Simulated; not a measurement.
# O3CGeSH4, PBE: a self-consistent calculation at fixed positions

Program: an electronic-structure code (development build), plane waves with its own PAW datasets. The system is an isolated atom, molecule or cluster in a periodic box.

## Input

Lengths are in Å, energies in eV and positions fractional. Keys for the starting density, mixing and convergence are left out.

```yaml
crystal:
  lattice:
    - [13.96212, 0.0, 0.0]
    - [0.0, 14.692876, 0.0]
    - [0.0, 0.0, 16.402887]
  atoms:
    - { symbol: O, position: [0.533944943, 0.474363948, 0.6187568] }
    - { symbol: C, position: [0.497544095, 0.485017251, 0.538440579] }
    - { symbol: O, position: [0.514964778, 0.566274177, 0.508554992] }
    - { symbol: Ge, position: [0.504008708, 0.558840847, 0.39599543] }
    - { symbol: O, position: [0.509498307, 0.43278462, 0.380538289] }
    - { symbol: S, position: [0.55369368, 0.39128714, 0.47187034] }
    - { symbol: H, position: [0.502655641, 0.515251419, 0.649504783] }
    - { symbol: H, position: [0.427187653, 0.467491879, 0.541966937] }
    - { symbol: H, position: [0.411766502, 0.589773604, 0.3620976] }
    - { symbol: H, position: [0.588233498, 0.60871286, 0.350495217] }
kpoints:
  mp_grid: { grid: [1, 1, 1], shift: [0.0, 0.0, 0.0] }
magnetization:
  spin_polarized: false
scf:
  occupations: { method: gaussian, width: 0.0102 }
  lower_state_search: "off"
hamiltonian:
  pseudopotentials: { kind: paw }
  xc: pbe
basis:
  ecutwfc: 420
```

## Result

- Free energy: -7209.9342 eV per cell, -720.9934 eV per atom (its zero depends on the PAW datasets)
- Energy extrapolated to zero smearing: -7209.9342 eV per cell
- Valence electrons: 46
- k-points at the start of the run: 1
- Spin: not polarised

Electrons near each atom are the smooth valence density's integral over a sphere (radii in Å: O 0.95, C 1.06, Ge 1.40, S 1.32, H 0.66). The spheres may overlap, only waves up to 11 Å⁻¹ are summed, and the values aren't ionic charges.

| Atom | Electrons |
|---|---|
| O 1 | 6.03 |
| C 2 | 5.16 |
| O 3 | 5.95 |
| Ge 4 | 13.76 |
| O 5 | 5.68 |
| S 6 | 5.62 |
| H 7 | 1.25 |
| H 8 | 1.00 |
| H 9 | 0.72 |
| H 10 | 0.66 |

Long-wave Fourier components of the smooth valence density, as its integral over the cell times exp(-iG·r), in electrons:

| h k l | d, Å | Re | Im |
|---|---|---|---|
| 0 0 1 | 16.403 | -37.9 | -8.61 |
| 0 1 0 | 14.693 | -41.3 | 0.76 |
| 1 0 0 | 13.962 | -44.0 | 4.09 |
| 0 1 1 | 10.944 | 36.0 | 6.73 |
| 0 1 -1 | 10.944 | 31.8 | -7.50 |
| 1 0 1 | 10.632 | 36.2 | 4.81 |
| 1 0 -1 | 10.632 | 36.3 | -11.7 |
| 1 1 0 | 10.121 | 40.6 | -4.33 |
| 1 -1 0 | 10.121 | 38.6 | -2.55 |
| 1 1 1 | 8.613 | -35.2 | -3.50 |
| 1 1 -1 | 8.613 | -31.7 | 10.3 |
| 1 -1 1 | 8.613 | -29.5 | -4.50 |
| 1 -1 -1 | 8.613 | -33.7 | 9.06 |
| 0 0 2 | 8.201 | 18.4 | 12.6 |

This state isn't known to be the ground state.
